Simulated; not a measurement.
# I2Cl4Cs2Pt, PBE: a self-consistent calculation at fixed positions

Program: an electronic-structure code (development build), plane waves with its own PAW datasets. The cell is a known structure type with other elements put in, then strained and with its atoms displaced. It was generated, and needn't be a real material.

## Input

Lengths are in Å, energies in eV and positions fractional. Keys for the starting density, mixing and convergence are left out.

```yaml
crystal:
  lattice:
    - [-4.124898, 3.908934, 4.475133]
    - [4.115068, -4.071671, 4.613679]
    - [4.235498, 4.182272, -4.622585]
  atoms:
    - { symbol: I, position: [0.340812, 0.33679, 0.981946] }
    - { symbol: I, position: [0.643278, 0.656568, 0.999237] }
    - { symbol: Cl, position: [0.192476, 0.20461, 0.402547] }
    - { symbol: Cl, position: [0.202602, 0.794107, 0.007275] }
    - { symbol: Cl, position: [0.801119, 0.79219, 0.612813] }
    - { symbol: Cl, position: [0.789532, 0.206728, 0.008875] }
    - { symbol: Cs, position: [0.749986, 0.24927, 0.49606] }
    - { symbol: Cs, position: [0.237448, 0.741604, 0.481622] }
    - { symbol: Pt, position: [0.010917, 0.001639, 0.015075] }
kpoints:
  mp_grid: { grid: [3, 3, 3], shift: [0.5, 0.0, 0.5] }
magnetization:
  spin_polarized: false
scf:
  occupations: { method: fermi_dirac }
  lower_state_search: "off"
hamiltonian:
  pseudopotentials: { kind: paw }
  xc: pbe
basis:
  ecutwfc: 420
```

## Result

- Free energy: -43218.0388 eV per cell, -4802.0043 eV per atom (its zero depends on the PAW datasets)
- Energy extrapolated to zero smearing: -43218.0383 eV per cell
- Valence electrons: 98
- k-points at the start of the run: 14
- Spin: not polarised

Electrons near each atom are the smooth valence density's integral over a sphere (radii in Å: I 1.40, Cl 1.28, Cs 1.40, Pt 1.40). The spheres may overlap, only waves up to 11 Å⁻¹ are summed, and the values aren't ionic charges.

| Atom | Electrons |
|---|---|
| I 1 | 15.04 |
| I 2 | 15.04 |
| Cl 3 | 6.27 |
| Cl 4 | 6.26 |
| Cl 5 | 6.22 |
| Cl 6 | 6.19 |
| Cs 7 | 6.68 |
| Cs 8 | 6.68 |
| Pt 9 | 16.98 |

Long-wave Fourier components of the smooth valence density, as its integral over the cell times exp(-iG·r), in electrons:

| h k l | d, Å | Re | Im |
|---|---|---|---|
| 1 0 -1 | 6.151 | 4.30 | 1.09 |
| 0 1 -1 | 6.151 | 6.05 | 2.38 |
| 0 1 0 | 6.143 | 6.09 | -0.48 |
| 1 0 0 | 5.934 | 6.25 | -1.70 |
| 0 0 1 | 5.887 | 34.1 | -0.81 |
| 1 -1 0 | 5.731 | 33.1 | -0.35 |
| 1 1 -1 | 4.542 | 15.6 | 1.71 |
| 1 -1 -1 | 4.174 | 31.6 | -1.97 |
| 1 -1 1 | 4.043 | 31.7 | 1.40 |
| 1 1 -2 | 3.645 | 16.4 | 1.32 |
| 0 2 -1 | 3.603 | 13.0 | 1.22 |
| 1 1 0 | 3.550 | 13.1 | -1.08 |
| 2 0 -1 | 3.518 | 15.0 | -0.70 |
| 1 0 -2 | 3.489 | -8.18 | 1.99 |

This state isn't known to be the ground state.
